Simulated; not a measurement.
# Cu2F4, a composed functional: a self-consistent calculation at fixed positions

Program: an electronic-structure code (development build), plane waves with its own PAW datasets. The cell is a known structure type with other elements put in, at an estimated volume. It was generated, and needn't be a real material.

## Input

Lengths are in Å, energies in eV and positions fractional. Keys for the starting density, mixing and convergence are left out.

```yaml
crystal:
  lattice:
    - [4.935238, 0.0, 0.0]
    - [0.0, 4.935238, 0.0]
    - [0.0, 0.0, 3.369894]
  atoms:
    - { symbol: Cu, position: [0.0, 0.0, 0.0], spin: 1.0 }
    - { symbol: Cu, position: [0.5, 0.5, 0.5], spin: -1.0 }
    - { symbol: F, position: [0.302, 0.302, 0.0] }
    - { symbol: F, position: [0.198, 0.802, 0.5] }
    - { symbol: F, position: [0.698, 0.698, 0.0] }
    - { symbol: F, position: [0.802, 0.198, 0.5] }
kpoints:
  mp_grid: { grid: [4, 4, 5], shift: [0, 0, 0] }
magnetization:
  spin_polarized: true
scf:
  occupations: { method: fermi_dirac, width: 0.09 }
hamiltonian:
  pseudopotentials: { kind: paw }
  xc:
    exchange: hjs_pbesol
    correlation: pbesol
    exx: { coeff: 0.185, omega: 0.296 }
basis:
  ecutwfc: 420
```

## Result

- Free energy: -16396.9423 eV per cell, -2732.8237 eV per atom (its zero depends on the PAW datasets)
- Energy extrapolated to zero smearing: -16396.9423 eV per cell
- Valence electrons: 66
- k-points at the start of the run: 21
- Spin: collinear
- Total spin moment of the cell: about 0.0 μB

Electrons near each atom are the smooth valence density's integral over a sphere (radii in Å: Cu 1.40, F 0.96). The spheres may overlap, only waves up to 11 Å⁻¹ are summed, and the values aren't ionic charges. The spin moments are the program's own, from other spheres that don't overlap.

| Atom | Electrons | Spin moment, μB |
|---|---|---|
| Cu 1 | 17.98 | 0.82 |
| Cu 2 | 17.98 | -0.82 |
| F 3 | 6.69 | 0.03 |
| F 4 | 6.69 | -0.03 |
| F 5 | 6.69 | 0.03 |
| F 6 | 6.69 | -0.03 |

Long-wave Fourier components of the smooth valence density, as its integral over the cell times exp(-iG·r), in electrons:

| h k l | d, Å | Re | Im |
|---|---|---|---|
| 1 1 0 | 3.490 | 32.7 | 0.00 |
| 1 -1 0 | 3.490 | 32.7 | 0.00 |
| 0 1 1 | 2.783 | 21.0 | 0.00 |
| 0 1 -1 | 2.783 | 21.0 | 0.00 |
| 1 0 1 | 2.783 | 21.0 | 0.00 |
| 1 0 -1 | 2.783 | 21.0 | 0.00 |
| 0 2 0 | 2.468 | 10.8 | 0.00 |
| 2 0 0 | 2.468 | 10.8 | 0.00 |
| 1 1 1 | 2.424 | -17.1 | 0.00 |
| 1 1 -1 | 2.424 | -17.1 | 0.00 |
| 1 -1 1 | 2.424 | 17.1 | 0.00 |
| 1 -1 -1 | 2.424 | 17.1 | 0.00 |
| 1 2 0 | 2.207 | 10.3 | 0.00 |
| 1 -2 0 | 2.207 | -10.3 | 0.00 |

This state isn't known to be the ground state.
